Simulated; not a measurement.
# Sn4Cl8, a composed functional: a self-consistent calculation at fixed positions

Program: an electronic-structure code (development build), plane waves with its own PAW datasets. The cell is a known structure type with other elements put in, then strained and with its atoms displaced. It was generated, and needn't be a real material.

## Input

Lengths are in Å, energies in eV and positions fractional. Keys for the starting density, mixing and convergence are left out.

```yaml
crystal:
  lattice:
    - [7.865177, -0.000979, -0.001948]
    - [-0.00062, 4.995551, 0.002512]
    - [-0.002292, 0.004665, 9.28737]
  atoms:
    - { symbol: Sn, position: [0.239024, 0.246094, 0.100495] }
    - { symbol: Sn, position: [0.278971, 0.748948, 0.596274] }
    - { symbol: Sn, position: [0.76295, 0.257918, 0.394714] }
    - { symbol: Sn, position: [0.74884, 0.751545, 0.893826] }
    - { symbol: Cl, position: [0.983627, 0.218227, 0.675262] }
    - { symbol: Cl, position: [0.533234, 0.737627, 0.185696] }
    - { symbol: Cl, position: [0.49536, 0.230854, 0.805847] }
    - { symbol: Cl, position: [0.018829, 0.751477, 0.328724] }
    - { symbol: Cl, position: [0.848487, 0.285562, 0.08563] }
    - { symbol: Cl, position: [0.624407, 0.771301, 0.565961] }
    - { symbol: Cl, position: [0.338109, 0.261526, 0.411615] }
    - { symbol: Cl, position: [0.124432, 0.74329, 0.930325] }
kpoints:
  mp_grid: { grid: [3, 4, 2], shift: [0.0, 0.0, 0.5] }
magnetization:
  spin_polarized: false
scf:
  occupations: { method: cold, width: 0.0265 }
  lower_state_search: "off"
hamiltonian:
  pseudopotentials: { kind: paw }
  xc:
    exchange: { pbe: { weight: 1.0, kappa: 1.161, mu: 0.2784 } }
    correlation: pbe
basis:
  ecutwfc: 420
```

## Result

- Free energy: -33094.8382 eV per cell, -2757.9032 eV per atom (its zero depends on the PAW datasets)
- Energy extrapolated to zero smearing: -33094.8382 eV per cell
- Valence electrons: 112
- k-points at the start of the run: 12
- Spin: not polarised

Electrons near each atom are the smooth valence density's integral over a sphere (radii in Å: Sn 1.40, Cl 1.28). The spheres may overlap, only waves up to 11 Å⁻¹ are summed, and the values aren't ionic charges.

| Atom | Electrons |
|---|---|
| Sn 1 | 11.73 |
| Sn 2 | 11.77 |
| Sn 3 | 11.74 |
| Sn 4 | 11.73 |
| Cl 5 | 6.15 |
| Cl 6 | 6.14 |
| Cl 7 | 6.15 |
| Cl 8 | 6.15 |
| Cl 9 | 6.17 |
| Cl 10 | 6.19 |
| Cl 11 | 6.17 |
| Cl 12 | 6.16 |

Long-wave Fourier components of the smooth valence density, as the integral over the cell of the density times exp(-iG·r), in electrons:

| h k l | d, Å | Re | Im |
|---|---|---|---|
| 0 0 1 | 9.287 | -1.52 | -1.40 |
| 1 0 0 | 7.865 | -0.05 | 1.01 |
| 1 0 -1 | 6.003 | 5.31 | 3.80 |
| 1 0 1 | 6.001 | 4.60 | -1.06 |
| 0 1 0 | 4.995 | 0.05 | 0.25 |
| 0 0 2 | 4.644 | 9.94 | 0.49 |
| 0 1 1 | 4.401 | -16.4 | 2.61 |
| 0 1 -1 | 4.398 | 14.0 | -3.40 |
| 1 -1 0 | 4.217 | 0.21 | 2.82 |
| 1 1 0 | 4.216 | -0.75 | -3.93 |
| 1 0 -2 | 4.000 | 24.5 | -4.61 |
| 1 0 2 | 3.998 | -21.8 | 0.42 |
| 2 0 0 | 3.933 | -22.8 | 0.91 |
| 1 -1 -1 | 3.842 | 18.7 | -3.59 |

This state isn't known to be the ground state.
